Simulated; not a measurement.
# F5TaYBa2, r2SCAN: a self-consistent calculation at fixed positions

Program: an electronic-structure code (development build), plane waves with its own PAW datasets. The cell is a crystal's, with a point defect. It was generated, and needn't be a real material.

## Input

Lengths are in Å, energies in eV and positions fractional. Keys for the starting density, mixing and convergence are left out.

```yaml
crystal:
  lattice:
    - [-0.042658, 6.150115, -0.051297]
    - [6.244725, -0.042658, 0.11414]
    - [3.020086, 3.090108, -4.32193]
  atoms:
    - { symbol: F, position: [0.277993, 0.259622, 0.039528] }
    - { symbol: F, position: [0.283307, 0.778936, 0.924739] }
    - { symbol: F, position: [0.731319, 0.760651, 0.003221] }
    - { symbol: Ta, position: [0.496556, 0.491689, 0.005427] }
    - { symbol: F, position: [0.286705, 0.277382, 0.444778] }
    - { symbol: F, position: [0.741785, 0.718359, 0.523895] }
    - { symbol: "Y", position: [0.966735, 0.978107, 0.049458] }
    - { symbol: Ba, position: [0.739713, 0.208858, 0.526129] }
    - { symbol: Ba, position: [0.275492, 0.79119, 0.449623] }
kpoints:
  mp_grid: { grid: [4, 4, 4], shift: [0.5, 0.0, 0.0] }
magnetization:
  spin_polarized: false
scf:
  occupations: { method: fermi_dirac }
  lower_state_search: "off"
hamiltonian:
  pseudopotentials: { kind: paw }
  xc: r2scan
total_charge: -1
basis:
  ecutwfc: 500
```

## Result

- Free energy: -29773.8349 eV per cell, -3308.2039 eV per atom (its zero depends on the PAW datasets)
- Energy extrapolated to zero smearing: -29773.6836 eV per cell
- Valence electrons: 80
- k-points at the start of the run: 32
- Spin: not polarised

Electrons near each atom are the smooth valence density's integral over a sphere (radii in Å: F 0.96, Ta 1.40, Y 1.40, Ba 1.40). The spheres may overlap, only waves up to 11 Å⁻¹ are summed, and the values aren't ionic charges.

| Atom | Electrons |
|---|---|
| F 1 | 6.87 |
| F 2 | 6.76 |
| F 3 | 6.79 |
| Ta 4 | 11.93 |
| F 5 | 6.82 |
| F 6 | 6.82 |
| Y 7 | 9.19 |
| Ba 8 | 7.50 |
| Ba 9 | 7.51 |

Long-wave Fourier components of the smooth valence density, as its integral over the cell times exp(-iG·r), in electrons:

| h k l | d, Å | Re | Im |
|---|---|---|---|
| 0 1 0 | 5.162 | 0.25 | 6.64 |
| 1 0 1 | 5.061 | -6.52 | -6.10 |
| 0 1 1 | 4.986 | -6.27 | 4.43 |
| 1 0 0 | 4.984 | -8.45 | -4.21 |
| 1 -1 0 | 4.410 | 23.2 | 0.10 |
| 1 1 1 | 4.351 | 12.4 | 3.70 |
| 0 0 1 | 4.351 | 11.2 | -3.50 |
| 1 -1 1 | 3.157 | 14.2 | -5.13 |
| 0 2 1 | 3.121 | 14.0 | 4.52 |
| 1 1 0 | 3.099 | 2.75 | 1.87 |
| 2 0 1 | 3.075 | 14.6 | 1.26 |
| 1 1 2 | 3.055 | 3.45 | 4.43 |
| 1 -1 -1 | 3.040 | 13.7 | 7.77 |
| 1 -2 0 | 2.695 | -4.70 | 5.57 |

This state isn't known to be the ground state.
